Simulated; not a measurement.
# GeS4SrLi2P2K4Be, r2SCAN: a self-consistent calculation at fixed positions

Program: an electronic-structure code (development build), plane waves with its own PAW datasets. The cell is a stack of two films. It was generated, and needn't be a real material.

## Input

Lengths are in Å, energies in eV and positions fractional. Keys for the starting density, mixing and convergence are left out.

```yaml
crystal:
  lattice:
    - [5.792554, 0.010383, 0.002223]
    - [-2.623622, 5.152484, 0.004135]
    - [0.005143, 0.013381, 13.416418]
  atoms:
    - { symbol: Ge, position: [0.661936, 0.326758, 0.053073] }
    - { symbol: S, position: [0.409427, 0.932158, 0.323273] }
    - { symbol: S, position: [0.616614, 0.950814, 0.057801] }
    - { symbol: S, position: [0.323012, 0.342703, 0.06068] }
    - { symbol: S, position: [0.885891, 0.490668, 0.213707] }
    - { symbol: Sr, position: [0.955268, 0.035666, 0.264328] }
    - { symbol: Li, position: [0.30082, 0.676911, 0.157555] }
    - { symbol: Li, position: [0.626579, 0.410353, 0.358225] }
    - { symbol: P, position: [0.66453, 0.491965, 0.823727] }
    - { symbol: P, position: [0.671513, 0.514198, 0.575141] }
    - { symbol: K, position: [0.958231, 0.14272, 0.769277] }
    - { symbol: K, position: [0.282538, 0.818132, 0.616958] }
    - { symbol: K, position: [0.008226, 0.180069, 0.496494] }
    - { symbol: K, position: [0.325327, 0.819588, 0.890127] }
    - { symbol: Be, position: [0.641072, 0.48671, 0.696894] }
kpoints:
  mp_grid: { grid: [4, 4, 2], shift: [0.0, 0.0, 0.5] }
magnetization:
  spin_polarized: false
scf:
  occupations: { method: fermi_dirac }
  lower_state_search: "off"
hamiltonian:
  pseudopotentials: { kind: paw }
  xc: r2scan
basis:
  ecutwfc: 500
```

## Result

- Free energy: -19680.8322 eV per cell, -1312.0555 eV per atom (its zero depends on the PAW datasets)
- Energy extrapolated to zero smearing: -19680.7845 eV per cell
- Valence electrons: 102
- k-points at the start of the run: 16
- Spin: not polarised

Electrons near each atom are the smooth valence density's integral over a sphere (radii in Å: Ge 1.40, S 1.32, Sr 1.40, Li 1.40, P 1.39, K 1.40, Be 1.31). The spheres may overlap, only waves up to 11 Å⁻¹ are summed, and the values aren't ionic charges.

| Atom | Electrons |
|---|---|
| Ge 1 | 13.38 |
| S 2 | 5.25 |
| S 3 | 5.54 |
| S 4 | 5.53 |
| S 5 | 5.38 |
| Sr 6 | 7.98 |
| Li 7 | 3.12 |
| Li 8 | 2.61 |
| P 9 | 4.60 |
| P 10 | 4.69 |
| K 11 | 7.82 |
| K 12 | 7.82 |
| K 13 | 7.82 |
| K 14 | 7.87 |
| Be 15 | 3.22 |

Long-wave Fourier components of the smooth valence density, as its integral over the cell times exp(-iG·r), in electrons:

| h k l | d, Å | Re | Im |
|---|---|---|---|
| 0 0 1 | 13.416 | 11.3 | -5.70 |
| 0 0 2 | 6.708 | 1.37 | -10.3 |
| 1 0 0 | 5.167 | -3.50 | 7.14 |
| 0 1 0 | 5.157 | 4.33 | -11.0 |
| 1 -1 0 | 4.931 | -10.3 | -2.82 |
| 1 0 1 | 4.824 | -8.44 | 6.43 |
| 1 0 -1 | 4.819 | -20.7 | 7.20 |
| 0 1 1 | 4.817 | -12.8 | -6.49 |
| 0 1 -1 | 4.811 | 0.04 | -4.64 |
| 1 -1 -1 | 4.629 | -6.30 | -6.58 |
| 1 -1 1 | 4.628 | -10.4 | -5.15 |
| 0 0 3 | 4.472 | 1.80 | -1.40 |
| 1 0 2 | 4.096 | -9.74 | 3.66 |
| 0 1 2 | 4.093 | -10.1 | 0.94 |

This state isn't known to be the ground state.
